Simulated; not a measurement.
# Fe2Cr4O8, a composed functional: a self-consistent calculation at fixed positions

Program: an electronic-structure code (development build), plane waves with its own PAW datasets. The cell is a known structure type with other elements put in, at an estimated volume. It was generated, and needn't be a real material.

## Input

Lengths are in Å, energies in eV and positions fractional. Keys for the starting density, mixing and convergence are left out.

```yaml
crystal:
  lattice:
    - [0.0, 4.03011464, 4.03011464]
    - [4.03011464, 0.0, 4.03011464]
    - [4.03011464, 4.03011464, 0.0]
  atoms:
    - { symbol: Fe, position: [0.125, 0.125, 0.125] }
    - { symbol: Fe, position: [0.875, 0.875, 0.875] }
    - { symbol: Cr, position: [0.5, 0.5, 0.5] }
    - { symbol: Cr, position: [0.0, 0.5, 0.5] }
    - { symbol: Cr, position: [0.5, 0.5, 0.0] }
    - { symbol: Cr, position: [0.5, 0.0, 0.5] }
    - { symbol: O, position: [0.2607, 0.2607, 0.2607] }
    - { symbol: O, position: [0.2821, 0.7393, 0.7393] }
    - { symbol: O, position: [0.2607, 0.2607, 0.7179] }
    - { symbol: O, position: [0.7393, 0.2821, 0.7393] }
    - { symbol: O, position: [0.7179, 0.2607, 0.2607] }
    - { symbol: O, position: [0.7393, 0.7393, 0.7393] }
    - { symbol: O, position: [0.2607, 0.7179, 0.2607] }
    - { symbol: O, position: [0.7393, 0.7393, 0.2821] }
kpoints:
  mp_grid: { grid: [4, 4, 4], shift: [0.0, 0.0, 0.0] }
magnetization:
  spin_polarized: false
scf:
  occupations: { method: gaussian, width: 0.1488 }
  lower_state_search: "off"
hamiltonian:
  pseudopotentials: { kind: paw }
  xc:
    exchange: { pbe: { weight: 1.0, kappa: 0.903, mu: 0.1386 } }
    correlation: pbesol
basis:
  ecutwfc: 420
```

## Result

- Free energy: -26827.2381 eV per cell, -1916.2313 eV per atom (its zero depends on the PAW datasets)
- Energy extrapolated to zero smearing: -26827.1315 eV per cell
- Valence electrons: 136
- k-points at the start of the run: 8
- Spin: not polarised

Electrons near each atom are the smooth valence density's integral over a sphere (radii in Å: Fe 1.40, Cr 1.40, O 0.95). The spheres may overlap, only waves up to 11 Å⁻¹ are summed, and the values aren't ionic charges.

| Atom | Electrons |
|---|---|
| Fe 1 | 16.40 |
| Fe 2 | 16.40 |
| Cr 3 | 14.73 |
| Cr 4 | 14.73 |
| Cr 5 | 14.73 |
| Cr 6 | 14.73 |
| O 7 | 5.79 |
| O 8 | 5.79 |
| O 9 | 5.79 |
| O 10 | 5.79 |
| O 11 | 5.79 |
| O 12 | 5.79 |
| O 13 | 5.79 |
| O 14 | 5.79 |

Long-wave Fourier components of the smooth valence density, as its integral over the cell times exp(-iG·r), in electrons:

| h k l | d, Å | Re | Im |
|---|---|---|---|
| 0 0 1 | 4.654 | -8.03 | 0.00 |
| 0 1 0 | 4.654 | -8.03 | 0.00 |
| 1 0 0 | 4.654 | -8.03 | 0.00 |
| 1 1 1 | 4.654 | 8.03 | 0.00 |
| 0 1 -1 | 2.850 | 22.7 | 0.00 |
| 1 0 -1 | 2.850 | 22.7 | 0.00 |
| 1 1 2 | 2.850 | -22.7 | 0.00 |
| 1 2 1 | 2.850 | -22.7 | 0.00 |
| 1 -1 0 | 2.850 | 22.7 | 0.00 |
| 2 1 1 | 2.850 | -22.7 | 0.00 |
| 0 1 2 | 2.430 | -29.1 | 0.00 |
| 0 2 1 | 2.430 | -29.1 | 0.00 |
| 1 0 2 | 2.430 | -29.1 | 0.00 |
| 1 1 -1 | 2.430 | 29.1 | 0.00 |

This state isn't known to be the ground state.
